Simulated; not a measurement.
# Ba2YO6Br, a composed functional: a self-consistent calculation at fixed positions

Program: an electronic-structure code (development build), plane waves with its own PAW datasets. The cell is a known structure type with other elements put in, at an estimated volume. It was generated, and needn't be a real material.

## Input

Lengths are in Å, energies in eV and positions fractional. Keys for the starting density, mixing and convergence are left out.

```yaml
crystal:
  lattice:
    - [0.0, 4.26971, 4.26971]
    - [4.26971, 0.0, 4.26971]
    - [4.26971, 4.26971, 0.0]
  atoms:
    - { symbol: Ba, position: [0.25, 0.25, 0.25] }
    - { symbol: Ba, position: [0.75, 0.75, 0.75] }
    - { symbol: "Y", position: [0.5, 0.5, 0.5] }
    - { symbol: O, position: [0.75, 0.25, 0.25] }
    - { symbol: O, position: [0.25, 0.75, 0.25] }
    - { symbol: O, position: [0.25, 0.75, 0.75] }
    - { symbol: O, position: [0.75, 0.25, 0.75] }
    - { symbol: O, position: [0.25, 0.25, 0.75] }
    - { symbol: O, position: [0.75, 0.75, 0.25] }
    - { symbol: Br, position: [0.0, 0.0, 0.0] }
kpoints:
  mp_grid: { grid: [2, 2, 2], shift: [0, 0, 0] }
magnetization:
  spin_polarized: false
scf:
  occupations: { method: fermi_dirac }
hamiltonian:
  pseudopotentials: { kind: paw }
  xc: { preset: r2scan0, exx: 0.373 }
basis:
  ecutwfc: 500
```

## Result

The hybrid ran on the mesh above. Its free energy and density were then corrected to a 4×4×4 mesh, by adding the change that an r2SCAN run showed between the two meshes.

- Free energy: -21990.8509 eV per cell, -2199.0851 eV per atom (its zero depends on the PAW datasets)
- Valence electrons: 74
- k-points at the start of the run: 3
- Spin: not polarised

Electrons near each atom are the smooth valence density's integral over a sphere (radii in Å: Ba 1.40, Y 1.40, O 0.95, Br 1.40). The spheres may overlap, only waves up to 11 Å⁻¹ are summed, and the values aren't ionic charges.

| Atom | Electrons |
|---|---|
| Ba 1 | 7.29 |
| Ba 2 | 7.29 |
| Y 3 | 9.38 |
| O 4 | 5.66 |
| O 5 | 5.66 |
| O 6 | 5.66 |
| O 7 | 5.66 |
| O 8 | 5.66 |
| O 9 | 5.66 |
| Br 10 | 5.90 |

Long-wave Fourier components of the smooth valence density, as its integral over the cell times exp(-iG·r), in electrons:

| h k l | d, Å | Re | Im |
|---|---|---|---|
| 0 0 1 | 4.930 | -3.34 | 0.00 |
| 0 1 0 | 4.930 | -3.34 | 0.00 |
| 1 0 0 | 4.930 | -3.34 | 0.00 |
| 1 1 1 | 4.930 | -3.34 | 0.00 |
| 0 1 1 | 4.270 | 10.8 | 0.00 |
| 1 0 1 | 4.270 | 10.8 | 0.00 |
| 1 1 0 | 4.270 | 10.8 | 0.00 |
| 0 1 -1 | 3.019 | 5.43 | 0.00 |
| 1 0 -1 | 3.019 | 5.43 | 0.00 |
| 1 1 2 | 3.019 | 5.43 | 0.00 |
| 1 2 1 | 3.019 | 5.43 | 0.00 |
| 1 -1 0 | 3.019 | 5.43 | 0.00 |
| 2 1 1 | 3.019 | 5.43 | 0.00 |
| 0 1 2 | 2.575 | -2.62 | 0.00 |

This state isn't known to be the ground state.
